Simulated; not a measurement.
# F6KBr, a composed functional: a self-consistent calculation at fixed positions

Program: an electronic-structure code (development build), plane waves with its own PAW datasets. The cell is a known structure type with other elements put in, at an estimated volume. It was generated, and needn't be a real material.

## Input

Lengths are in Å, energies in eV and positions fractional. Keys for the starting density, mixing and convergence are left out.

```yaml
crystal:
  lattice:
    - [5.138148, 0.0, 0.0]
    - [-0.58174, 5.10511, 0.0]
    - [-0.58174, -0.651799, 5.063332]
  atoms:
    - { symbol: F, position: [0.0778, 0.8089, 0.7042] }
    - { symbol: F, position: [0.7042, 0.0778, 0.8089] }
    - { symbol: F, position: [0.8089, 0.7042, 0.0778] }
    - { symbol: F, position: [0.9222, 0.1911, 0.2958] }
    - { symbol: F, position: [0.2958, 0.9222, 0.1911] }
    - { symbol: F, position: [0.1911, 0.2958, 0.9222] }
    - { symbol: K, position: [0.5, 0.5, 0.5] }
    - { symbol: Br, position: [0.0, 0.0, 0.0] }
kpoints:
  mp_grid: { grid: [4, 4, 4], shift: [0.0, 0.0, 0.0] }
magnetization:
  spin_polarized: false
scf:
  occupations: { method: methfessel_paxton, width: 0.0253 }
  lower_state_search: "off"
hamiltonian:
  pseudopotentials: { kind: paw }
  xc: { exchange: slater, correlation: lda }
basis:
  ecutwfc: 420
```

## Result

- Free energy: -8947.6474 eV per cell, -1118.4559 eV per atom (its zero depends on the PAW datasets)
- Energy extrapolated to zero smearing: -8947.6474 eV per cell
- Valence electrons: 58
- k-points at the start of the run: 14
- Spin: not polarised

Electrons near each atom are the smooth valence density's integral over a sphere (radii in Å: F 0.96, K 1.40, Br 1.40). The spheres may overlap, only waves up to 11 Å⁻¹ are summed, and the values aren't ionic charges.

| Atom | Electrons |
|---|---|
| F 1 | 6.68 |
| F 2 | 6.68 |
| F 3 | 6.68 |
| F 4 | 6.68 |
| F 5 | 6.68 |
| F 6 | 6.68 |
| K 7 | 7.75 |
| Br 8 | 7.94 |

Long-wave Fourier components of the smooth valence density, as the integral over the cell of the density times exp(-iG·r), in electrons:

| h k l | d, Å | Re | Im |
|---|---|---|---|
| 0 1 0 | 5.063 | 9.98 | 0.00 |
| 0 0 1 | 5.063 | 9.98 | 0.00 |
| 1 0 0 | 5.063 | 9.98 | 0.00 |
| 0 1 -1 | 3.833 | 9.07 | 0.00 |
| 1 -1 0 | 3.833 | 9.07 | 0.00 |
| 1 0 -1 | 3.833 | 9.07 | 0.00 |
| 0 1 1 | 3.372 | 7.91 | 0.00 |
| 1 1 0 | 3.372 | 7.91 | 0.00 |
| 1 0 1 | 3.372 | 7.91 | 0.00 |
| 1 1 -1 | 3.056 | 2.50 | 0.00 |
| 1 -1 1 | 3.056 | 2.50 | 0.00 |
| 1 -1 -1 | 3.056 | 2.50 | 0.00 |
| 1 1 1 | 2.609 | -27.8 | 0.00 |
| 0 2 0 | 2.532 | -4.08 | 0.00 |

This state isn't known to be the ground state.
